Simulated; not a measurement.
# Pb16Sr4, a composed functional: a self-consistent calculation at fixed positions

Program: an electronic-structure code (development build), plane waves with its own PAW datasets. The cell is disordered. It was generated, and needn't be a real material.

## Input

Lengths are in Å, energies in eV and positions fractional. Keys for the starting density, mixing and convergence are left out.

```yaml
crystal:
  lattice:
    - [8.739191, 0.720142, -0.32712]
    - [-1.07341, 8.363697, 1.198196]
    - [-1.210374, -0.20771, 8.48007]
  atoms:
    - { symbol: Pb, position: [0.983664, 0.471349, 0.24587] }
    - { symbol: Pb, position: [0.145677, 0.134243, 0.867244] }
    - { symbol: Pb, position: [0.133847, 0.108353, 0.515223] }
    - { symbol: Pb, position: [0.616758, 0.636177, 0.89434] }
    - { symbol: Pb, position: [0.909627, 0.67101, 0.650522] }
    - { symbol: Pb, position: [0.292323, 0.732911, 0.737593] }
    - { symbol: Pb, position: [0.483973, 0.252551, 0.73382] }
    - { symbol: Pb, position: [0.073376, 0.788277, 0.954692] }
    - { symbol: Sr, position: [0.770144, 0.309026, 0.516148] }
    - { symbol: Sr, position: [0.365907, 0.411373, 0.357] }
    - { symbol: Sr, position: [0.454655, 0.930491, 0.061333] }
    - { symbol: Sr, position: [0.190714, 0.796082, 0.342229] }
    - { symbol: Pb, position: [0.5143, 0.957888, 0.577707] }
    - { symbol: Pb, position: [0.185037, 0.456576, 0.979305] }
    - { symbol: Pb, position: [0.550483, 0.315773, 0.07833] }
    - { symbol: Pb, position: [0.809439, 0.008229, 0.814688] }
    - { symbol: Pb, position: [0.140353, 0.42989, 0.625673] }
    - { symbol: Pb, position: [0.622877, 0.712508, 0.397957] }
    - { symbol: Pb, position: [0.82152, 0.812521, 0.14522] }
    - { symbol: Pb, position: [0.849402, 0.325576, 0.944502] }
kpoints:
  mp_grid: { grid: [2, 2, 2], shift: [0.0, 0.0, 0.5] }
magnetization:
  spin_polarized: false
scf:
  occupations: { method: fermi_dirac }
  lower_state_search: "off"
hamiltonian:
  pseudopotentials: { kind: paw }
  xc:
    exchange: { pbe: { weight: 1.0, kappa: 0.72, mu: 0.1603 } }
    correlation: pbe
basis:
  ecutwfc: 420
```

## Result

- Free energy: -202864.9609 eV per cell, -10143.2480 eV per atom (its zero depends on the PAW datasets)
- Energy extrapolated to zero smearing: -202864.7785 eV per cell
- Valence electrons: 264
- k-points at the start of the run: 4
- Spin: not polarised

Electrons near each atom are the smooth valence density's integral over a sphere (radii in Å: Pb 1.40, Sr 1.40). The spheres may overlap, only waves up to 11 Å⁻¹ are summed, and the values aren't ionic charges.

| Atom | Electrons |
|---|---|
| Pb 1 | 12.09 |
| Pb 2 | 12.15 |
| Pb 3 | 12.04 |
| Pb 4 | 12.05 |
| Pb 5 | 12.05 |
| Pb 6 | 12.16 |
| Pb 7 | 12.08 |
| Pb 8 | 12.21 |
| Sr 9 | 8.05 |
| Sr 10 | 8.10 |
| Sr 11 | 8.06 |
| Sr 12 | 8.08 |
| Pb 13 | 12.09 |
| Pb 14 | 12.15 |
| Pb 15 | 12.10 |
| Pb 16 | 12.13 |
| Pb 17 | 12.21 |
| Pb 18 | 12.10 |
| Pb 19 | 12.13 |
| Pb 20 | 12.09 |

Long-wave Fourier components of the smooth valence density, as its integral over the cell times exp(-iG·r), in electrons:

| h k l | d, Å | Re | Im |
|---|---|---|---|
| 1 0 0 | 8.629 | 12.5 | -4.50 |
| 0 1 0 | 8.438 | -15.2 | 7.61 |
| 0 0 1 | 8.362 | 16.1 | 37.4 |
| 1 0 -1 | 6.609 | -1.92 | 7.30 |
| 0 1 1 | 6.355 | 5.15 | 12.5 |
| 1 -1 0 | 6.116 | -2.60 | -0.35 |
| 1 1 0 | 5.953 | -20.3 | 5.43 |
| 0 1 -1 | 5.596 | -14.9 | -15.9 |
| 1 0 1 | 5.541 | 17.1 | 12.5 |
| 1 -1 -1 | 5.537 | 8.02 | -3.07 |
| 1 1 -1 | 4.923 | 18.9 | 7.17 |
| 1 1 1 | 4.780 | 12.6 | 21.3 |
| 1 -1 1 | 4.496 | -1.98 | -8.70 |
| 2 0 0 | 4.315 | 5.07 | -23.1 |

This state isn't known to be the ground state.
